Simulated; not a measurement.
# Ti4Si4O12, PBE +U: a self-consistent calculation at fixed positions

Program: an electronic-structure code (development build), plane waves with its own PAW datasets. The cell is a known structure type with other elements put in, at an estimated volume. It was generated, and needn't be a real material.

## Input

Lengths are in Å, energies in eV and positions fractional. Keys for the starting density, mixing and convergence are left out.

```yaml
crystal:
  lattice:
    - [9.49981331, 0.0, 0.0]
    - [-2.37495333, 4.11354627, 0.0]
    - [-2.37495333, 1.37118176, 4.87533132]
  atoms:
    - { symbol: Ti, position: [0.0, 0.0, 0.0] }
    - { symbol: Ti, position: [0.5, 0.0, 0.0] }
    - { symbol: Ti, position: [0.25, 0.5, 0.5] }
    - { symbol: Ti, position: [0.75, 0.5, 0.5] }
    - { symbol: Si, position: [0.125, 0.75, 0.75] }
    - { symbol: Si, position: [0.625, 0.75, 0.75] }
    - { symbol: Si, position: [0.375, 0.25, 0.25] }
    - { symbol: Si, position: [0.875, 0.25, 0.25] }
    - { symbol: O, position: [0.470465, 0.75, 0.75] }
    - { symbol: O, position: [0.970465, 0.75, 0.75] }
    - { symbol: O, position: [0.125, 0.44093, 0.75] }
    - { symbol: O, position: [0.625, 0.44093, 0.75] }
    - { symbol: O, position: [0.279535, 0.05907, 0.75] }
    - { symbol: O, position: [0.779535, 0.05907, 0.75] }
    - { symbol: O, position: [0.029535, 0.25, 0.25] }
    - { symbol: O, position: [0.529535, 0.25, 0.25] }
    - { symbol: O, position: [0.375, 0.55907, 0.25] }
    - { symbol: O, position: [0.875, 0.55907, 0.25] }
    - { symbol: O, position: [0.220465, 0.94093, 0.25] }
    - { symbol: O, position: [0.720465, 0.94093, 0.25] }
kpoints:
  mp_grid: { grid: [3, 5, 4], shift: [0.0, 0.5, 0.0] }
magnetization:
  spin_polarized: true
scf:
  occupations: { method: fermi_dirac }
hamiltonian:
  pseudopotentials: { kind: paw }
  xc: pbe
  hubbard: { projectors: atomic, sites: [{ species: Ti, l: d, u_eff: 4.72 }] }
basis:
  ecutwfc: 420
```

## Result

- Free energy: -19342.1800 eV per cell, -967.1090 eV per atom (its zero depends on the PAW datasets)
- Energy extrapolated to zero smearing: -19342.1768 eV per cell
- Valence electrons: 136
- k-points at the start of the run: 31
- Spin: collinear
- Total spin moment of the cell: about 8.0 μB

Electrons near each atom are the smooth valence density's integral over a sphere (radii in Å: Ti 1.40, Si 1.40, O 0.95). The spheres may overlap, only waves up to 11 Å⁻¹ are summed, and the values aren't ionic charges. The spin moments are the program's own, from other spheres that don't overlap.

| Atom | Electrons | Spin moment, μB |
|---|---|---|
| Ti 1 | 11.69 | 1.31 |
| Ti 2 | 11.69 | 1.31 |
| Ti 3 | 11.69 | 1.31 |
| Ti 4 | 11.69 | 1.31 |
| Si 5 | 8.67 | 0.01 |
| Si 6 | 8.67 | 0.01 |
| Si 7 | 8.67 | 0.01 |
| Si 8 | 8.67 | 0.01 |
| O 9 | 6.04 | 0.00 |
| O 10 | 6.04 | 0.00 |
| O 11 | 6.04 | 0.00 |
| O 12 | 6.04 | 0.00 |
| O 13 | 6.04 | 0.00 |
| O 14 | 6.04 | 0.00 |
| O 15 | 6.04 | 0.00 |
| O 16 | 6.04 | 0.00 |
| O 17 | 6.04 | 0.00 |
| O 18 | 6.04 | 0.00 |
| O 19 | 6.04 | 0.00 |
| O 20 | 6.04 | 0.00 |

Long-wave Fourier components of the smooth valence density, as its integral over the cell times exp(-iG·r), in electrons:

| h k l | d, Å | Re | Im |
|---|---|---|---|
| 0 1 1 | 3.585 | 22.1 | 0.00 |
| 2 -1 0 | 3.585 | 22.1 | 0.00 |
| 2 0 -1 | 3.585 | 22.1 | 0.00 |
| 0 1 -1 | 2.733 | 35.7 | 0.00 |
| 2 -1 -2 | 2.733 | 35.7 | 0.00 |
| 2 0 1 | 2.733 | 35.7 | 0.00 |
| 0 0 2 | 2.438 | -24.0 | 0.00 |
| 2 -2 -1 | 2.375 | 2.85 | 0.00 |
| 2 1 0 | 2.375 | 2.86 | 0.00 |
| 4 -1 -1 | 2.375 | 2.87 | 0.00 |
| 2 -2 0 | 2.135 | -34.2 | 0.00 |
| 2 -2 -2 | 2.135 | 34.2 | 0.00 |
| 2 1 -1 | 2.135 | 34.2 | 0.00 |
| 4 -1 -2 | 2.135 | -34.2 | 0.00 |

This state isn't known to be the ground state.
